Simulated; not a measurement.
# TbS2Rb, HSE06: a self-consistent calculation at fixed positions

Program: an electronic-structure code (development build), plane waves with its own PAW datasets. The cell is strained, with displaced atoms. It was generated, and needn't be a real material.

## Input

Lengths are in Å, energies in eV and positions fractional. Keys for the starting density, mixing and convergence are left out.

```yaml
crystal:
  lattice:
    - [2.002794, 3.449389, 0.027035]
    - [-1.976739, 3.434346, 0.007171]
    - [-1.948303, 1.176671, 7.416224]
  atoms:
    - { symbol: Tb, position: [0.47872, 0.067029, 0.48376], spin: 6.0 }
    - { symbol: S, position: [0.181757, 0.57673, 0.710545] }
    - { symbol: S, position: [0.722633, 0.582752, 0.283885] }
    - { symbol: Rb, position: [0.007679, 0.986206, 0.001267] }
kpoints:
  mp_grid: { grid: [3, 3, 1], shift: [0, 0, 0] }
magnetization:
  spin_polarized: true
scf:
  occupations: { method: fermi_dirac, width: 0.0192 }
hamiltonian:
  pseudopotentials: { kind: paw }
  xc: hse06
basis:
  ecutwfc: 420
```

## Result

The hybrid ran on the mesh above. Its free energy and density were then corrected to a 5×6×3 mesh, by adding the change that a PBE run showed between the two meshes.

- Free energy: -15028.0094 eV per cell, -3757.0024 eV per atom (its zero depends on the PAW datasets)
- Valence electrons: 40
- k-points at the start of the run: 5
- Spin: collinear
- Total spin moment of the cell: about 6.0 μB

Electrons near each atom are the smooth valence density's integral over a sphere (radii in Å: Tb 1.40, S 1.32, Rb 1.40). The spheres may overlap, only waves up to 11 Å⁻¹ are summed, and the values aren't ionic charges. The spin moments are the program's own, from other spheres that don't overlap.

| Atom | Electrons | Spin moment, μB |
|---|---|---|
| Tb 1 | 16.62 | 5.97 |
| S 2 | 5.40 | -0.02 |
| S 3 | 5.49 | -0.02 |
| Rb 4 | 7.54 | 0.00 |

Long-wave Fourier components of the smooth valence density, as its integral over the cell times exp(-iG·r), in electrons:

| h k l | d, Å | Re | Im |
|---|---|---|---|
| 0 0 1 | 7.420 | -11.7 | -1.79 |
| 0 0 2 | 3.710 | 11.6 | 2.35 |
| 1 0 0 | 3.422 | -6.72 | -1.63 |
| 1 1 0 | 3.396 | -8.08 | 3.91 |
| 0 1 1 | 3.392 | -5.53 | 3.52 |
| 1 1 1 | 3.297 | 11.0 | -1.06 |
| 1 0 -1 | 3.288 | 10.9 | -1.56 |
| 0 1 0 | 3.285 | 10.3 | -1.56 |
| 1 0 1 | 2.954 | 19.8 | 3.97 |
| 0 1 2 | 2.918 | 19.0 | -4.20 |
| 1 1 -1 | 2.914 | 19.4 | -5.20 |
| 1 1 2 | 2.736 | -4.39 | 0.55 |
| 0 1 -1 | 2.724 | -4.73 | 5.15 |
| 1 0 -2 | 2.712 | -5.50 | 1.03 |

This state isn't known to be the ground state. A hybrid can settle in a wrong state on a partly filled d or f shell, so these values are doubtful.
